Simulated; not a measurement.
# O, PBE: a self-consistent calculation at fixed positions

Program: an electronic-structure code (development build), plane waves with its own PAW datasets. The system is an isolated atom, molecule or cluster in a periodic box.

## Input

Lengths are in Å, energies in eV and positions fractional. Keys for the starting density, mixing and convergence are left out.

```yaml
crystal:
  lattice:
    - [6.41504, 0.0, 0.0]
    - [0.0, 8.533788, 0.0]
    - [0.0, 0.0, 8.436846]
  atoms:
    - { symbol: O, position: [0.466267, 0.82418, 0.266285] }
kpoints:
  mp_grid: { grid: [1, 1, 1], shift: [0.0, 0.0, 0.0] }
magnetization:
  spin_polarized: false
scf:
  occupations: { method: fermi_dirac }
  lower_state_search: "off"
hamiltonian:
  pseudopotentials: { kind: paw }
  xc: pbe
basis:
  ecutwfc: 420
```

## Result

- Free energy: -560.3371 eV per cell, -560.3371 eV per atom (its zero depends on the PAW datasets)
- Energy extrapolated to zero smearing: -560.1461 eV per cell
- Valence electrons: 6
- k-points at the start of the run: 1
- Spin: not polarised

Electrons near each atom are the smooth valence density's integral over a sphere (radii in Å: O 0.95). The spheres may overlap, only waves up to 11 Å⁻¹ are summed, and the values aren't ionic charges.

| Atom | Electrons |
|---|---|
| O 1 | 5.00 |

Long-wave Fourier components of the smooth valence density, as its integral over the cell times exp(-iG·r), in electrons:

| h k l | d, Å | Re | Im |
|---|---|---|---|
| 0 1 0 | 8.534 | 2.57 | 5.11 |
| 0 0 1 | 8.437 | -0.58 | -5.68 |
| 1 0 0 | 6.415 | -5.39 | -1.16 |
| 0 1 1 | 6.000 | 4.59 | -2.93 |
| 0 1 -1 | 6.000 | -5.09 | 1.94 |
| 1 1 0 | 5.128 | -1.32 | -5.09 |
| 1 -1 0 | 5.128 | -3.30 | 4.10 |
| 1 0 1 | 5.106 | -0.57 | 5.22 |
| 1 0 -1 | 5.106 | 1.62 | -5.00 |
| 1 1 1 | 4.382 | -4.70 | 1.75 |
| 1 1 -1 | 4.382 | 4.96 | -0.76 |
| 1 -1 1 | 4.382 | 4.21 | 2.73 |
| 1 -1 -1 | 4.382 | -3.57 | -3.53 |
| 0 2 0 | 4.267 | -2.96 | 3.99 |

This state isn't known to be the ground state.
